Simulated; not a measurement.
# ErS2Rb, LDA: a self-consistent calculation at fixed positions

Program: an electronic-structure code (development build), plane waves with its own PAW datasets. The cell is strained, with displaced atoms. It was generated, and needn't be a real material.

## Input

Lengths are in Å, energies in eV and positions fractional. Keys for the starting density, mixing and convergence are left out.

```yaml
crystal:
  lattice:
    - [4.081924, 0.023362, -0.058119]
    - [-2.02073, 3.334542, 0.057268]
    - [-0.12321, -2.169319, 7.526052]
  atoms:
    - { symbol: Er, position: [0.480333, 0.969194, 0.49056] }
    - { symbol: S, position: [0.245491, 0.470013, 0.690705] }
    - { symbol: S, position: [0.781996, 0.547283, 0.301418] }
    - { symbol: Rb, position: [0.004808, 0.010347, 0.008757] }
kpoints:
  mp_grid: { grid: [5, 6, 3], shift: [0.5, 0.5, 0.0] }
magnetization:
  spin_polarized: true
  magnetic_field: 6.34
scf:
  occupations: { method: fermi_dirac }
hamiltonian:
  pseudopotentials: { kind: paw }
  xc: lda
basis:
  ecutwfc: 420
```

## Result

- Free energy: -16779.4705 eV per cell, -4194.8676 eV per atom (its zero depends on the PAW datasets)
- Energy extrapolated to zero smearing: -16779.2881 eV per cell
- Valence electrons: 43
- k-points at the start of the run: 45
- Spin: collinear
- Total spin moment of the cell: about 3.0 μB

Electrons near each atom are the smooth valence density's integral over a sphere (radii in Å: Er 1.40, S 1.32, Rb 1.40). The spheres may overlap, only waves up to 11 Å⁻¹ are summed, and the values aren't ionic charges. The spin moments are the program's own, from other spheres that don't overlap.

| Atom | Electrons | Spin moment, μB |
|---|---|---|
| Er 1 | 19.97 | 2.70 |
| S 2 | 5.33 | 0.10 |
| S 3 | 5.38 | 0.08 |
| Rb 4 | 7.49 | 0.01 |

Long-wave Fourier components of the smooth valence density, as its integral over the cell times exp(-iG·r), in electrons:

| h k l | d, Å | Re | Im |
|---|---|---|---|
| 0 0 1 | 7.542 | -16.1 | -1.69 |
| 0 0 2 | 3.771 | 15.9 | 1.08 |
| 1 0 0 | 3.453 | -9.87 | -2.14 |
| 1 -1 0 | 3.442 | -9.86 | 1.23 |
| 1 0 -1 | 3.361 | 14.0 | 1.82 |
| 0 1 -1 | 3.302 | -9.78 | -2.17 |
| 1 -1 1 | 3.283 | 13.9 | -0.21 |
| 0 1 0 | 3.223 | 13.5 | 2.95 |
| 1 -1 -1 | 3.000 | 23.3 | -1.77 |
| 1 0 1 | 2.957 | 22.8 | 1.96 |
| 0 1 -2 | 2.859 | 22.2 | 0.75 |
| 1 0 -2 | 2.792 | -7.47 | -0.15 |
| 0 1 1 | 2.712 | -7.05 | -3.90 |
| 1 -1 2 | 2.708 | -7.51 | -0.87 |

This state isn't known to be the ground state. An open f shell has many self-consistent states, and a run often ends in a higher one.
